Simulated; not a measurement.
# Pb2V2O6, PBE +U: a self-consistent calculation at fixed positions

Program: an electronic-structure code (development build), plane waves with its own PAW datasets. The cell matches entry 4004041 of the Crystallography Open Database, at 1.032 times its volume per atom.

## Input

Lengths are in Å, energies in eV and positions fractional. Keys for the starting density, mixing and convergence are left out.

```yaml
crystal:
  lattice:
    - [7.68759232, 0.0, 0.0]
    - [0.0, 3.84379616, 0.0]
    - [0.0, 0.0, 4.6994127]
  atoms:
    - { symbol: Pb, position: [0.0, 0.0, 0.0], spin: 0.0 }
    - { symbol: Pb, position: [0.5, 0.0, 0.0], spin: 0.0 }
    - { symbol: V, position: [0.25, 0.5, 0.5677], spin: 2.0 }
    - { symbol: V, position: [0.75, 0.5, 0.5677], spin: -2.0 }
    - { symbol: O, position: [0.25, 0.5, 0.2087], spin: 0.0 }
    - { symbol: O, position: [0.75, 0.5, 0.2087], spin: 0.0 }
    - { symbol: O, position: [0.25, 0.0, 0.6919], spin: 0.0 }
    - { symbol: O, position: [0.75, 0.0, 0.6919], spin: 0.0 }
    - { symbol: O, position: [0.0, 0.5, 0.6919], spin: 0.0 }
    - { symbol: O, position: [0.5, 0.5, 0.6919], spin: 0.0 }
kpoints:
  mp_grid: { grid: [3, 5, 4], shift: [0.0, 0.0, 0.5] }
magnetization:
  spin_polarized: true
scf:
  occupations: { method: fermi_dirac, width: 0.0692 }
hamiltonian:
  pseudopotentials: { kind: paw }
  xc: pbe
  hubbard:
    projectors: all-electron-ortho-atomic
    sites: [{ species: V, l: d, u_eff: 6.63 }]
basis:
  ecutwfc: 420
```

## Result

- Free energy: -33035.3020 eV per cell, -3303.5302 eV per atom (its zero depends on the PAW datasets)
- Energy extrapolated to zero smearing: -33035.3020 eV per cell
- Valence electrons: 90
- k-points at the start of the run: 12
- Spin: collinear
- Total spin moment of the cell: about 0.0 μB

Electrons near each atom are the smooth valence density's integral over a sphere (radii in Å: Pb 1.40, V 1.40, O 0.95). The spheres may overlap, only waves up to 11 Å⁻¹ are summed, and the values aren't ionic charges. The spin moments are the program's own, from other spheres that don't overlap.

| Atom | Electrons | Spin moment, μB |
|---|---|---|
| Pb 1 | 11.91 | 0.00 |
| Pb 2 | 11.91 | 0.00 |
| V 3 | 13.10 | 0.81 |
| V 4 | 13.10 | -0.81 |
| O 5 | 5.69 | -0.12 |
| O 6 | 5.69 | 0.12 |
| O 7 | 5.71 | -0.02 |
| O 8 | 5.71 | 0.02 |
| O 9 | 5.71 | 0.00 |
| O 10 | 5.71 | 0.00 |

Long-wave Fourier components of the smooth valence density, as its integral over the cell times exp(-iG·r), in electrons:

| h k l | d, Å | Re | Im |
|---|---|---|---|
| 0 0 1 | 4.699 | -3.05 | 18.2 |
| 0 1 0 | 3.844 | -10.4 | 0.00 |
| 2 0 0 | 3.844 | -10.4 | 0.00 |
| 0 1 1 | 2.975 | 27.3 | 1.96 |
| 0 1 -1 | 2.975 | 27.3 | -1.96 |
| 2 0 1 | 2.975 | 27.3 | 1.96 |
| 2 0 -1 | 2.975 | 27.3 | -1.96 |
| 2 1 0 | 2.718 | 20.0 | 0.00 |
| 2 -1 0 | 2.718 | 20.0 | 0.00 |
| 2 1 1 | 2.353 | 6.07 | -15.6 |
| 2 1 -1 | 2.353 | 6.07 | 15.6 |
| 2 -1 1 | 2.353 | 6.07 | -15.6 |
| 2 -1 -1 | 2.353 | 6.07 | 15.6 |
| 0 0 2 | 2.350 | 2.54 | -23.8 |

This state isn't known to be the ground state.
